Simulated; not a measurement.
# CuZr2Sb3, r2SCAN: a self-consistent calculation at fixed positions

Program: an electronic-structure code (development build), plane waves with its own PAW datasets. The cell is strained, with displaced atoms. It was generated, and needn't be a real material.

## Input

Lengths are in Å, energies in eV and positions fractional. Keys for the starting density, mixing and convergence are left out.

```yaml
crystal:
  lattice:
    - [4.005045, -0.00867, 0.001733]
    - [-0.00867, 4.000858, -0.002525]
    - [0.003824, -0.005573, 8.825169]
  atoms:
    - { symbol: Cu, position: [0.988353, 0.961358, 0.008833] }
    - { symbol: Zr, position: [0.027097, 0.497427, 0.762973] }
    - { symbol: Zr, position: [0.540719, 0.990042, 0.246632] }
    - { symbol: Sb, position: [0.538972, 0.471404, 0.989786] }
    - { symbol: Sb, position: [0.044237, 0.502441, 0.368233] }
    - { symbol: Sb, position: [0.517247, 0.115397, 0.628602] }
kpoints:
  mp_grid: { grid: [5, 5, 2], shift: [0.0, 0.0, 0.0] }
magnetization:
  spin_polarized: false
scf:
  occupations: { method: fermi_dirac }
  lower_state_search: "off"
hamiltonian:
  pseudopotentials: { kind: paw }
  xc: r2scan
basis:
  ecutwfc: 500
```

## Result

- Free energy: -34520.7119 eV per cell, -5753.4520 eV per atom (its zero depends on the PAW datasets)
- Energy extrapolated to zero smearing: -34520.6441 eV per cell
- Valence electrons: 88
- k-points at the start of the run: 26
- Spin: not polarised

Electrons near each atom are the smooth valence density's integral over a sphere (radii in Å: Cu 1.40, Zr 1.40, Sb 1.40). The spheres may overlap, only waves up to 11 Å⁻¹ are summed, and the values aren't ionic charges.

| Atom | Electrons |
|---|---|
| Cu 1 | 18.48 |
| Zr 2 | 10.01 |
| Zr 3 | 9.90 |
| Sb 4 | 13.32 |
| Sb 5 | 13.15 |
| Sb 6 | 13.18 |

Long-wave Fourier components of the smooth valence density, as its integral over the cell times exp(-iG·r), in electrons:

| h k l | d, Å | Re | Im |
|---|---|---|---|
| 0 0 1 | 8.825 | 14.3 | -0.35 |
| 0 0 2 | 4.413 | 9.87 | 0.60 |
| 1 0 0 | 4.005 | 5.38 | 2.68 |
| 0 1 0 | 4.001 | 2.22 | -4.78 |
| 1 0 1 | 3.648 | 6.56 | 2.47 |
| 1 0 -1 | 3.646 | 6.48 | 7.00 |
| 0 1 -1 | 3.646 | 0.31 | 9.15 |
| 0 1 1 | 3.642 | 12.3 | 3.93 |
| 1 0 2 | 2.967 | 8.98 | 18.5 |
| 0 1 -2 | 2.966 | 11.2 | 21.3 |
| 1 0 -2 | 2.964 | 2.12 | -12.8 |
| 0 1 2 | 2.962 | 0.42 | -17.3 |
| 0 0 3 | 2.942 | 34.6 | -0.15 |
| 1 -1 0 | 2.837 | -3.82 | -5.82 |

This state isn't known to be the ground state.
